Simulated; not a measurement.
# Ir10Th2, PBEsol: a self-consistent calculation at fixed positions

Program: an electronic-structure code (development build), plane waves with its own PAW datasets. The cell is strained, with displaced atoms. It was generated, and needn't be a real material.

## Input

Lengths are in Å, energies in eV and positions fractional. Keys for the starting density, mixing and convergence are left out.

```yaml
crystal:
  lattice:
    - [5.294124, 0.031737, 0.060705]
    - [-2.619577, 4.514556, -0.122478]
    - [0.09795, -0.171644, 8.540736]
  atoms:
    - { symbol: Ir, position: [0.311275, 0.647007, 0.012316] }
    - { symbol: Ir, position: [0.40456, 0.690451, 0.504307] }
    - { symbol: Ir, position: [0.665865, 0.317153, 0.009505] }
    - { symbol: Ir, position: [0.633639, 0.297317, 0.496693] }
    - { symbol: Ir, position: [0.57077, 0.045185, 0.260433] }
    - { symbol: Ir, position: [0.459903, 0.028622, 0.736577] }
    - { symbol: Ir, position: [0.489708, 0.545256, 0.233747] }
    - { symbol: Ir, position: [0.430136, 0.491317, 0.79834] }
    - { symbol: Ir, position: [0.93818, 0.481245, 0.260652] }
    - { symbol: Ir, position: [0.957478, 0.490943, 0.756425] }
    - { symbol: Th, position: [0.001431, 0.982555, 0.990862] }
    - { symbol: Th, position: [0.046868, 0.061886, 0.514492] }
kpoints:
  mp_grid: { grid: [4, 4, 2], shift: [0.5, 0.5, 0.0] }
magnetization:
  spin_polarized: false
scf:
  occupations: { method: fermi_dirac }
  lower_state_search: "off"
hamiltonian:
  pseudopotentials: { kind: paw }
  xc: pbesol
basis:
  ecutwfc: 420
```

## Result

- Free energy: -144101.0661 eV per cell, -12008.4222 eV per atom (its zero depends on the PAW datasets)
- Energy extrapolated to zero smearing: -144100.8995 eV per cell
- Valence electrons: 194
- k-points at the start of the run: 16
- Spin: not polarised

Electrons near each atom are the smooth valence density's integral over a sphere (radii in Å: Ir 1.40, Th 1.40). The spheres may overlap, only waves up to 11 Å⁻¹ are summed, and the values aren't ionic charges.

| Atom | Electrons |
|---|---|
| Ir 1 | 16.73 |
| Ir 2 | 16.25 |
| Ir 3 | 16.44 |
| Ir 4 | 16.64 |
| Ir 5 | 16.94 |
| Ir 6 | 16.43 |
| Ir 7 | 16.50 |
| Ir 8 | 16.61 |
| Ir 9 | 16.69 |
| Ir 10 | 16.25 |
| Th 11 | 8.66 |
| Th 12 | 8.70 |

Long-wave Fourier components of the smooth valence density, as its integral over the cell times exp(-iG·r), in electrons:

| h k l | d, Å | Re | Im |
|---|---|---|---|
| 0 0 1 | 8.534 | 3.51 | -1.14 |
| 1 0 0 | 4.595 | -42.8 | 3.82 |
| 1 -1 0 | 4.544 | -36.4 | 1.69 |
| 0 1 0 | 4.527 | -35.3 | -9.18 |
| 0 0 2 | 4.267 | -9.61 | 2.86 |
| 1 -1 1 | 4.080 | 8.33 | 2.00 |
| 0 1 -1 | 4.068 | -12.3 | 0.58 |
| 1 0 -1 | 4.046 | -9.67 | -6.07 |
| 1 0 1 | 4.045 | 19.3 | -0.33 |
| 1 -1 -1 | 3.945 | -3.56 | -2.02 |
| 0 1 1 | 3.934 | -8.43 | 4.37 |
| 1 -1 2 | 3.175 | 11.0 | 5.22 |
| 0 1 -2 | 3.170 | 7.75 | 6.75 |
| 1 0 -2 | 3.127 | 1.65 | -4.70 |

This state isn't known to be the ground state.
